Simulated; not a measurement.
# B3N6LiSr4, a composed functional: a self-consistent calculation at fixed positions

Program: an electronic-structure code (development build), plane waves with its own PAW datasets. The cell is a known structure type with other elements put in, at an estimated volume, with no exact symmetry. It was generated, and needn't be a real material.

## Input

Lengths are in Å, energies in eV and positions fractional. Keys for the starting density, mixing and convergence are left out.

```yaml
crystal:
  lattice:
    - [-3.74070783, 3.75866916, 3.84649443]
    - [3.99604558, -3.71583435, 4.05899636]
    - [3.77673122, 3.75185774, -3.80365962]
  atoms:
    - { symbol: B, position: [0.973476, 0.492377, 0.48073] }
    - { symbol: B, position: [0.497455, 0.998167, 0.485039] }
    - { symbol: B, position: [0.509803, 0.49562, 0.001661] }
    - { symbol: "N", position: [0.019162, 0.340449, 0.338375] }
    - { symbol: "N", position: [0.308142, 0.99431, 0.321343] }
    - { symbol: "N", position: [0.977996, 0.656835, 0.67664] }
    - { symbol: "N", position: [0.690452, 0.04143, 0.721832] }
    - { symbol: "N", position: [0.334707, 0.323202, 0.992879] }
    - { symbol: "N", position: [0.691379, 0.66607, 0.981792] }
    - { symbol: Li, position: [0.997357, 0.993883, 0.005223] }
    - { symbol: Sr, position: [0.51502, 0.493969, 0.49428] }
    - { symbol: Sr, position: [0.493153, 0.005764, 0.996113] }
    - { symbol: Sr, position: [0.997522, 0.997056, 0.520776] }
    - { symbol: Sr, position: [0.006524, 0.497354, 0.994072] }
kpoints:
  mp_grid: { grid: [4, 3, 4], shift: [0.0, 0.0, 0.5] }
magnetization:
  spin_polarized: false
scf:
  occupations: { method: fermi_dirac }
  lower_state_search: "off"
hamiltonian:
  pseudopotentials: { kind: paw }
  xc: { exchange: { rpbe: 0.71, b88: 0.29 }, correlation: vwn5 }
basis:
  ecutwfc: 420
```

## Result

- Free energy: -17443.1781 eV per cell, -1245.9413 eV per atom (its zero depends on the PAW datasets)
- Energy extrapolated to zero smearing: -17443.1781 eV per cell
- Valence electrons: 82
- k-points at the start of the run: 24
- Spin: not polarised

Electrons near each atom are the smooth valence density's integral over a sphere (radii in Å: B 1.15, N 1.02, Li 1.40, Sr 1.40). The spheres may overlap, only waves up to 11 Å⁻¹ are summed, and the values aren't ionic charges.

| Atom | Electrons |
|---|---|
| B 1 | 4.30 |
| B 2 | 4.05 |
| B 3 | 4.02 |
| N 4 | 5.08 |
| N 5 | 5.11 |
| N 6 | 5.07 |
| N 7 | 4.93 |
| N 8 | 5.12 |
| N 9 | 4.94 |
| Li 10 | 2.53 |
| Sr 11 | 8.05 |
| Sr 12 | 8.04 |
| Sr 13 | 8.02 |
| Sr 14 | 8.06 |

Long-wave Fourier components of the smooth valence density, as its integral over the cell times exp(-iG·r), in electrons:

| h k l | d, Å | Re | Im |
|---|---|---|---|
| 0 1 0 | 5.723 | -0.24 | -1.85 |
| 1 0 0 | 5.470 | 2.12 | 1.18 |
| 0 0 1 | 5.421 | 2.28 | 1.98 |
| 0 1 -1 | 5.412 | 1.32 | -0.65 |
| 1 -1 0 | 5.373 | 0.80 | -3.30 |
| 1 0 -1 | 5.362 | 2.33 | -1.02 |
| 1 1 -1 | 3.946 | -5.14 | 1.68 |
| 1 -1 -1 | 3.880 | -5.14 | 0.40 |
| 1 -1 1 | 3.755 | -5.29 | 0.56 |
| 1 1 0 | 3.274 | -10.8 | 0.06 |
| 0 1 1 | 3.245 | -8.19 | 0.65 |
| 0 2 -1 | 3.239 | -12.9 | -0.91 |
| 1 -2 0 | 3.212 | -11.8 | -0.51 |
| 1 0 1 | 3.160 | -13.2 | 0.67 |

This state isn't known to be the ground state.
